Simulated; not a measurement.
# Bi6Au4, a composed functional: a self-consistent calculation at fixed positions

Program: an electronic-structure code (development build), plane waves with its own PAW datasets. The cell is a known structure type with other elements put in, then strained and with its atoms displaced. It was generated, and needn't be a real material.

## Input

Lengths are in Å, energies in eV and positions fractional. Keys for the starting density, mixing and convergence are left out.

```yaml
crystal:
  lattice:
    - [-0.114676, 0.070257, 5.310879]
    - [-0.067335, -7.201449, 2.559152]
    - [8.591086, -0.022939, -2.847069]
  atoms:
    - { symbol: Bi, position: [0.806464, 0.008286, 0.994362] }
    - { symbol: Bi, position: [0.549761, 0.493326, 0.508879] }
    - { symbol: Bi, position: [0.936663, 0.532339, 0.155453] }
    - { symbol: Bi, position: [0.313835, 0.464453, 0.837875] }
    - { symbol: Bi, position: [0.484525, 0.049076, 0.327777] }
    - { symbol: Bi, position: [0.215288, 0.974647, 0.658803] }
    - { symbol: Au, position: [0.595311, 0.730191, 0.917178] }
    - { symbol: Au, position: [0.403547, 0.270698, 0.093842] }
    - { symbol: Au, position: [0.43521, 0.233113, 0.595429] }
    - { symbol: Au, position: [0.072796, 0.765437, 0.41402] }
kpoints:
  mp_grid: { grid: [3, 2, 1], shift: [0, 0, 0] }
magnetization:
  spin_polarized: false
scf:
  occupations: { method: fermi_dirac }
hamiltonian:
  pseudopotentials: { kind: paw }
  xc:
    exchange: pbe
    correlation: pbe
    exx: { coeff: 0.299, omega: 0.22 }
basis:
  ecutwfc: 420
```

## Result

The hybrid ran on the mesh above. Its free energy and density were then corrected to a 4×3×2 mesh, by adding the change that a PBE run showed between the two meshes.

- Free energy: -127015.0802 eV per cell, -12701.5080 eV per atom (its zero depends on the PAW datasets)
- Valence electrons: 166
- k-points at the start of the run: 4
- Spin: not polarised

Electrons near each atom are the smooth valence density's integral over a sphere (radii in Å: Bi 1.40, Au 1.40). The spheres may overlap, only waves up to 11 Å⁻¹ are summed, and the values aren't ionic charges.

| Atom | Electrons |
|---|---|
| Bi 1 | 12.76 |
| Bi 2 | 12.84 |
| Bi 3 | 12.85 |
| Bi 4 | 12.81 |
| Bi 5 | 12.79 |
| Bi 6 | 12.82 |
| Au 7 | 18.01 |
| Au 8 | 17.95 |
| Au 9 | 18.03 |
| Au 10 | 17.94 |

Long-wave Fourier components of the smooth valence density, as its integral over the cell times exp(-iG·r), in electrons:

| h k l | d, Å | Re | Im |
|---|---|---|---|
| 0 0 1 | 8.528 | 1.28 | 0.81 |
| 0 1 0 | 7.235 | -1.07 | -3.37 |
| 0 1 -1 | 5.527 | -6.84 | 0.82 |
| 0 1 1 | 5.507 | -6.92 | 0.30 |
| 1 0 -1 | 4.874 | -10.8 | 37.4 |
| 1 1 -1 | 4.798 | -34.6 | -17.3 |
| 1 0 0 | 4.768 | -35.4 | -17.2 |
| 1 1 0 | 4.691 | -14.2 | 34.5 |
| 0 0 2 | 4.264 | 27.5 | -3.30 |
| 1 0 -2 | 3.843 | -1.41 | 12.1 |
| 1 1 -2 | 3.809 | 13.2 | 2.04 |
| 1 0 1 | 3.692 | 8.11 | 5.35 |
| 0 1 -2 | 3.679 | 39.8 | 2.47 |
| 0 1 2 | 3.667 | -43.0 | 4.53 |

This state isn't known to be the ground state.
